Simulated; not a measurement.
# InN4H12, r2SCAN: a self-consistent calculation at fixed positions

Program: an electronic-structure code (development build), plane waves with its own PAW datasets. The system is an isolated atom, molecule or cluster in a periodic box.

## Input

Lengths are in Å, energies in eV and positions fractional. Keys for the starting density, mixing and convergence are left out.

```yaml
crystal:
  lattice:
    - [13.168188, 0.0, 0.0]
    - [0.0, 13.168188, 0.0]
    - [0.0, 0.0, 13.168188]
  atoms:
    - { symbol: In, position: [0.5, 0.5, 0.5] }
    - { symbol: "N", position: [0.587695966, 0.587695966, 0.587695966] }
    - { symbol: H, position: [0.574293158, 0.574293158, 0.662800488] }
    - { symbol: H, position: [0.662800488, 0.574293158, 0.574293158] }
    - { symbol: H, position: [0.574293158, 0.662800488, 0.574293158] }
    - { symbol: "N", position: [0.587695966, 0.412304034, 0.412304034] }
    - { symbol: H, position: [0.633298045, 0.366701955, 0.455209285] }
    - { symbol: H, position: [0.544790715, 0.366701955, 0.366701955] }
    - { symbol: H, position: [0.633298045, 0.455209285, 0.366701955] }
    - { symbol: "N", position: [0.412304034, 0.587695966, 0.412304034] }
    - { symbol: H, position: [0.366701955, 0.633298045, 0.455209285] }
    - { symbol: H, position: [0.455209285, 0.633298045, 0.366701955] }
    - { symbol: H, position: [0.366701955, 0.544790715, 0.366701955] }
    - { symbol: "N", position: [0.412304034, 0.412304034, 0.587695966] }
    - { symbol: H, position: [0.425706842, 0.425706842, 0.662800488] }
    - { symbol: H, position: [0.337199512, 0.425706842, 0.574293158] }
    - { symbol: H, position: [0.425706842, 0.337199512, 0.574293158] }
kpoints:
  mp_grid: { grid: [1, 1, 1], shift: [0.0, 0.0, 0.0] }
magnetization:
  spin_polarized: true
scf:
  occupations: { method: gaussian, width: 0.0204 }
hamiltonian:
  pseudopotentials: { kind: paw }
  xc: r2scan
basis:
  ecutwfc: 500
```

## Result

- Free energy: -7339.8215 eV per cell, -431.7542 eV per atom (its zero depends on the PAW datasets)
- Energy extrapolated to zero smearing: -7339.8215 eV per cell
- Valence electrons: 45
- k-points at the start of the run: 1 (the crystal's symmetry wasn't imposed)
- Spin: collinear
- Total spin moment of the cell: about 1.0 μB

Electrons near each atom are the smooth valence density's integral over a sphere (radii in Å: In 1.40, N 1.02, H 0.66). The spheres may overlap, only waves up to 11 Å⁻¹ are summed, and the values aren't ionic charges. The spin moments are the program's own, from other spheres that don't overlap.

| Atom | Electrons | Spin moment, μB |
|---|---|---|
| In 1 | 12.24 | 0.00 |
| N 2 | 5.58 | 0.01 |
| H 3 | 0.94 | 0.00 |
| H 4 | 0.95 | 0.00 |
| H 5 | 0.94 | 0.00 |
| N 6 | 5.58 | 0.02 |
| H 7 | 0.94 | 0.00 |
| H 8 | 0.94 | 0.00 |
| H 9 | 0.94 | 0.00 |
| N 10 | 5.58 | 0.01 |
| H 11 | 0.94 | 0.00 |
| H 12 | 0.94 | 0.00 |
| H 13 | 0.94 | 0.00 |
| N 14 | 5.58 | 0.01 |
| H 15 | 0.94 | 0.00 |
| H 16 | 0.94 | 0.00 |
| H 17 | 0.95 | 0.00 |

Long-wave Fourier components of the smooth valence density, as its integral over the cell times exp(-iG·r), in electrons:

| h k l | d, Å | Re | Im |
|---|---|---|---|
| 0 0 1 | 13.168 | -37.9 | -0.04 |
| 0 1 0 | 13.168 | -37.9 | -0.02 |
| 1 0 0 | 13.168 | -37.9 | 0.02 |
| 0 1 1 | 9.311 | 32.1 | 0.01 |
| 0 1 -1 | 9.311 | 32.4 | 0.00 |
| 1 0 1 | 9.311 | 32.4 | 0.00 |
| 1 0 -1 | 9.311 | 32.1 | -0.01 |
| 1 1 0 | 9.311 | 32.4 | 0.00 |
| 1 -1 0 | 9.311 | 32.0 | 0.00 |
| 1 1 1 | 7.603 | -27.9 | -4.21 |
| 1 1 -1 | 7.603 | -27.9 | 4.21 |
| 1 -1 1 | 7.603 | -27.7 | 4.28 |
| 1 -1 -1 | 7.603 | -27.2 | -4.31 |
| 0 0 2 | 6.584 | 21.9 | 0.04 |

This state isn't known to be the ground state.
